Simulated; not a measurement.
# MoC5O5, PBE: a self-consistent calculation at fixed positions

Program: an electronic-structure code (development build), plane waves with its own PAW datasets. The system is an isolated atom, molecule or cluster in a periodic box.

## Input

Lengths are in Å, energies in eV and positions fractional. Keys for the starting density, mixing and convergence are left out.

```yaml
crystal:
  lattice:
    - [17.638417, 0.0, 0.0]
    - [0.0, 17.638417, 0.0]
    - [0.0, 0.0, 17.638417]
  atoms:
    - { symbol: Mo, position: [0.5, 0.5, 0.5], spin: 2 }
    - { symbol: C, position: [0.628114583, 0.5, 0.5] }
    - { symbol: O, position: [0.693313177, 0.5, 0.5] }
    - { symbol: C, position: [0.435942708, 0.610950484, 0.5] }
    - { symbol: O, position: [0.403343411, 0.667414122, 0.5] }
    - { symbol: C, position: [0.435942708, 0.389049516, 0.5] }
    - { symbol: O, position: [0.403343411, 0.332585878, 0.5] }
    - { symbol: C, position: [0.5, 0.5, 0.628114583] }
    - { symbol: O, position: [0.5, 0.5, 0.693313177] }
    - { symbol: C, position: [0.5, 0.5, 0.371885417] }
    - { symbol: O, position: [0.5, 0.5, 0.306686823] }
kpoints:
  mp_grid: { grid: [1, 1, 1], shift: [0.0, 0.0, 0.0] }
magnetization:
  spin_polarized: true
scf:
  occupations: { method: gaussian, width: 0.1021 }
hamiltonian:
  pseudopotentials: { kind: paw }
  xc: pbe
basis:
  ecutwfc: 420
```

## Result

- Free energy: -9040.1589 eV per cell, -821.8326 eV per atom (its zero depends on the PAW datasets)
- Energy extrapolated to zero smearing: -9040.1589 eV per cell
- Valence electrons: 64
- k-points at the start of the run: 1
- Spin: collinear
- Total spin moment of the cell: about 2.0 μB

Electrons near each atom are the smooth valence density's integral over a sphere (radii in Å: Mo 1.40, C 1.06, O 0.95). The spheres may overlap, only waves up to 11 Å⁻¹ are summed, and the values aren't ionic charges. The spin moments are the program's own, from other spheres that don't overlap.

| Atom | Electrons | Spin moment, μB |
|---|---|---|
| Mo 1 | 12.50 | 0.76 |
| C 2 | 4.74 | 0.01 |
| O 3 | 5.96 | 0.04 |
| C 4 | 4.74 | 0.01 |
| O 5 | 5.96 | 0.04 |
| C 6 | 4.74 | 0.01 |
| O 7 | 5.96 | 0.04 |
| C 8 | 4.73 | -0.01 |
| O 9 | 5.97 | 0.00 |
| C 10 | 4.73 | -0.01 |
| O 11 | 5.97 | 0.00 |

Long-wave Fourier components of the smooth valence density, as its integral over the cell times exp(-iG·r), in electrons:

| h k l | d, Å | Re | Im |
|---|---|---|---|
| 0 0 1 | 17.638 | -52.8 | 0.00 |
| 0 1 0 | 17.638 | -55.2 | 0.00 |
| 1 0 0 | 17.638 | -55.2 | -1.47 |
| 0 1 1 | 12.472 | 44.3 | 0.00 |
| 0 1 -1 | 12.472 | 44.3 | 0.00 |
| 1 0 1 | 12.472 | 44.2 | 1.45 |
| 1 0 -1 | 12.472 | 44.2 | 1.45 |
| 1 1 0 | 12.472 | 47.8 | -2.67 |
| 1 -1 0 | 12.472 | 47.8 | -2.67 |
| 1 1 1 | 10.184 | -37.1 | 2.64 |
| 1 1 -1 | 10.184 | -37.1 | 2.64 |
| 1 -1 1 | 10.184 | -37.1 | 2.64 |
| 1 -1 -1 | 10.184 | -37.1 | 2.64 |
| 0 0 2 | 8.819 | 32.2 | 0.00 |

This state isn't known to be the ground state.
